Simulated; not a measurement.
# Be2K2F8B, a composed functional: a self-consistent calculation at fixed positions

Program: an electronic-structure code (development build), plane waves with its own PAW datasets. The cell is a known structure type with other elements put in, then strained and with its atoms displaced. It was generated, and needn't be a real material.

## Input

Lengths are in Å, energies in eV and positions fractional. Keys for the starting density, mixing and convergence are left out.

```yaml
crystal:
  lattice:
    - [5.140955, 0.006461, 0.036653]
    - [-2.564882, 4.460068, -0.023249]
    - [-2.522698, 1.477413, 6.395328]
  atoms:
    - { symbol: Be, position: [0.397275, 0.600562, 0.206504] }
    - { symbol: Be, position: [0.581515, 0.399208, 0.765359] }
    - { symbol: K, position: [0.20585, 0.786932, 0.622665] }
    - { symbol: K, position: [0.797461, 0.218181, 0.377212] }
    - { symbol: F, position: [0.335366, 0.659429, 0.981205] }
    - { symbol: F, position: [0.684205, 0.324681, 0.01502] }
    - { symbol: B, position: [0.028404, 0.008536, 0.006476] }
    - { symbol: F, position: [0.267322, 0.698441, 0.292407] }
    - { symbol: F, position: [0.278451, 0.28853, 0.292511] }
    - { symbol: F, position: [0.742343, 0.710289, 0.308287] }
    - { symbol: F, position: [0.730056, 0.253097, 0.71023] }
    - { symbol: F, position: [0.26405, 0.27838, 0.709624] }
    - { symbol: F, position: [0.726432, 0.741015, 0.704915] }
kpoints:
  mp_grid: { grid: [4, 4, 3], shift: [0.0, 0.5, 0.0] }
magnetization:
  spin_polarized: false
scf:
  occupations: { method: gaussian, width: 0.0434 }
  lower_state_search: "off"
hamiltonian:
  pseudopotentials: { kind: paw }
  xc:
    exchange: { pbe: { weight: 1.0, kappa: 0.516, mu: 0.167 } }
    correlation: pbesol
basis:
  ecutwfc: 420
```

## Result

- Free energy: -9820.4056 eV per cell, -755.4158 eV per atom (its zero depends on the PAW datasets)
- Energy extrapolated to zero smearing: -9820.4005 eV per cell
- Valence electrons: 81
- k-points at the start of the run: 24
- Spin: not polarised

Electrons near each atom are the smooth valence density's integral over a sphere (radii in Å: Be 1.31, K 1.40, F 0.96, B 1.15). The spheres may overlap, only waves up to 11 Å⁻¹ are summed, and the values aren't ionic charges.

| Atom | Electrons |
|---|---|
| Be 1 | 8.72 |
| Be 2 | 7.23 |
| K 3 | 7.97 |
| K 4 | 7.97 |
| F 5 | 6.77 |
| F 6 | 6.69 |
| B 7 | 1.54 |
| F 8 | 6.78 |
| F 9 | 6.78 |
| F 10 | 6.71 |
| F 11 | 6.73 |
| F 12 | 6.78 |
| F 13 | 6.73 |

Long-wave Fourier components of the smooth valence density, as its integral over the cell times exp(-iG·r), in electrons:

| h k l | d, Å | Re | Im |
|---|---|---|---|
| 0 0 1 | 6.415 | -6.05 | 0.33 |
| 1 0 0 | 4.355 | -6.45 | -0.02 |
| 0 1 0 | 4.350 | -10.1 | -0.66 |
| 1 -1 -1 | 4.323 | -7.58 | 0.49 |
| 1 -1 0 | 4.060 | -2.97 | 2.55 |
| 0 1 1 | 4.045 | -2.40 | 2.13 |
| 1 0 -1 | 4.029 | -2.70 | -0.11 |
| 1 0 1 | 3.289 | -8.83 | -1.03 |
| 0 1 -1 | 3.276 | -7.54 | -3.92 |
| 1 -1 -2 | 3.245 | -7.74 | -1.96 |
| 0 0 2 | 3.207 | -17.3 | 1.01 |
| 1 -1 1 | 2.931 | 2.31 | 0.16 |
| 0 1 2 | 2.912 | 3.32 | -1.32 |
| 1 0 -2 | 2.898 | 3.01 | 0.98 |

This state isn't known to be the ground state.
